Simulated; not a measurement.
# BaAg2Se2, a composed functional: a self-consistent calculation at fixed positions

Program: an electronic-structure code (development build), plane waves with its own PAW datasets. The cell is a known structure type with other elements put in, then strained and with its atoms displaced. It was generated, and needn't be a real material.

## Input

Lengths are in Å, energies in eV and positions fractional. Keys for the starting density, mixing and convergence are left out.

```yaml
crystal:
  lattice:
    - [4.509562, -0.017168, 0.081468]
    - [-2.269649, 3.947797, 0.049197]
    - [0.133625, 0.170326, 7.275697]
  atoms:
    - { symbol: Ba, position: [0.915336, 0.987065, 0.957469] }
    - { symbol: Ag, position: [0.359124, 0.631834, 0.603679] }
    - { symbol: Ag, position: [0.724824, 0.289704, 0.424953] }
    - { symbol: Se, position: [0.3015, 0.783438, 0.298154] }
    - { symbol: Se, position: [0.690418, 0.387367, 0.698872] }
kpoints:
  mp_grid: { grid: [5, 5, 3], shift: [0.0, 0.0, 0.0] }
magnetization:
  spin_polarized: false
scf:
  occupations: { method: tetrahedron }
  lower_state_search: "off"
hamiltonian:
  pseudopotentials: { kind: paw }
  xc: { exchange: b88, correlation: vwn5 }
basis:
  ecutwfc: 420
```

## Result

- Free energy: -32401.9238 eV per cell, -6480.3848 eV per atom (its zero depends on the PAW datasets)
- Valence electrons: 80
- k-points at the start of the run: 38
- Spin: not polarised

Electrons near each atom are the smooth valence density's integral over a sphere (radii in Å: Ba 1.40, Ag 1.40, Se 1.40). The spheres may overlap, only waves up to 11 Å⁻¹ are summed, and the values aren't ionic charges.

| Atom | Electrons |
|---|---|
| Ba 1 | 7.38 |
| Ag 2 | 18.34 |
| Ag 3 | 18.66 |
| Se 4 | 15.35 |
| Se 5 | 15.78 |

Long-wave Fourier components of the smooth valence density, as its integral over the cell times exp(-iG·r), in electrons:

| h k l | d, Å | Re | Im |
|---|---|---|---|
| 0 0 1 | 7.266 | -31.1 | 4.63 |
| 0 1 0 | 3.936 | -15.5 | 1.21 |
| 1 -1 0 | 3.926 | -27.8 | 0.44 |
| 1 0 0 | 3.897 | -16.0 | 5.45 |
| 0 0 2 | 3.633 | -3.96 | -0.17 |
| 0 1 1 | 3.530 | 23.3 | -10.9 |
| 1 0 1 | 3.515 | 5.82 | -5.52 |
| 1 -1 1 | 3.467 | 22.1 | 12.1 |
| 1 -1 -1 | 3.442 | 20.5 | -14.2 |
| 0 1 -1 | 3.395 | 10.4 | 17.0 |
| 1 0 -1 | 3.358 | 23.8 | 2.14 |
| 0 1 2 | 2.734 | 11.1 | 5.45 |
| 1 0 2 | 2.733 | -2.98 | 13.4 |
| 1 -1 2 | 2.679 | 14.3 | -1.30 |

This state isn't known to be the ground state.
